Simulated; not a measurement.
# Fe2C2O6, r2SCAN +U: a self-consistent calculation at fixed positions

Program: an electronic-structure code (development build), plane waves with its own PAW datasets. The cell matches entry 9016476 of the Crystallography Open Database, at 0.967 times its volume per atom.

## Input

Lengths are in Å, energies in eV and positions fractional. Keys for the starting density, mixing and convergence are left out.

```yaml
crystal:
  lattice:
    - [2.22592584, 1.28514338, 4.36087649]
    - [-2.22592584, 1.28514338, 4.36087649]
    - [0.0, -2.57027687, 4.36087649]
  atoms:
    - { symbol: Fe, position: [0.0, 0.0, 0.0] }
    - { symbol: Fe, position: [0.5, 0.5, 0.5] }
    - { symbol: C, position: [0.25, 0.25, 0.25] }
    - { symbol: C, position: [0.75, 0.75, 0.75] }
    - { symbol: O, position: [0.5288, 0.9712, 0.25] }
    - { symbol: O, position: [0.25, 0.5288, 0.9712] }
    - { symbol: O, position: [0.9712, 0.25, 0.5288] }
    - { symbol: O, position: [0.4712, 0.0288, 0.75] }
    - { symbol: O, position: [0.75, 0.4712, 0.0288] }
    - { symbol: O, position: [0.0288, 0.75, 0.4712] }
kpoints:
  mp_grid: { grid: [5, 5, 5], shift: [0.5, 0.5, 0.5] }
magnetization:
  spin_polarized: false
scf:
  occupations: { method: methfessel_paxton, width: 0.0141 }
  lower_state_search: "off"
hamiltonian:
  pseudopotentials: { kind: paw }
  xc: r2scan
  hubbard:
    projectors: all-electron-ortho-atomic
    sites: [{ species: Fe, l: d, u_eff: 6.56 }]
basis:
  ecutwfc: 500
```

## Result

- Free energy: -12878.4442 eV per cell, -1287.8444 eV per atom (its zero depends on the PAW datasets)
- Energy extrapolated to zero smearing: -12878.4442 eV per cell
- Valence electrons: 76
- k-points at the start of the run: 19
- Spin: not polarised

Electrons near each atom are the smooth valence density's integral over a sphere (radii in Å: Fe 1.40, C 1.06, O 0.95). The spheres may overlap, only waves up to 11 Å⁻¹ are summed, and the values aren't ionic charges.

| Atom | Electrons |
|---|---|
| Fe 1 | 16.58 |
| Fe 2 | 16.58 |
| C 3 | 6.54 |
| C 4 | 6.54 |
| O 5 | 6.18 |
| O 6 | 6.18 |
| O 7 | 6.18 |
| O 8 | 6.18 |
| O 9 | 6.18 |
| O 10 | 6.18 |

Eigenvalues of the Hubbard occupation matrices (for one spin):

- Fe 1 3d: 0.13 0.13 0.99 0.99 0.99
- Fe 2 3d: 0.13 0.13 0.99 0.99 0.99

Long-wave Fourier components of the smooth valence density, as its integral over the cell times exp(-iG·r), in electrons:

| h k l | d, Å | Re | Im |
|---|---|---|---|
| 1 1 0 | 3.321 | 13.5 | 0.00 |
| 0 1 1 | 3.321 | 13.5 | 0.00 |
| 1 0 1 | 3.321 | 13.5 | 0.00 |
| 1 2 1 | 2.494 | 28.5 | 0.00 |
| 2 1 1 | 2.494 | 28.5 | 0.00 |
| 1 1 2 | 2.494 | 28.5 | 0.00 |
| 0 1 -1 | 2.226 | 12.2 | 0.00 |
| 1 0 -1 | 2.226 | 12.2 | 0.00 |
| 1 -1 0 | 2.226 | 12.2 | 0.00 |
| 2 2 2 | 2.180 | -4.86 | 0.00 |
| 1 2 0 | 1.983 | -14.1 | 0.00 |
| 2 1 0 | 1.983 | 14.1 | 0.00 |
| 0 2 1 | 1.983 | 14.1 | 0.00 |
| 2 0 1 | 1.983 | -14.1 | 0.00 |

This state isn't known to be the ground state.
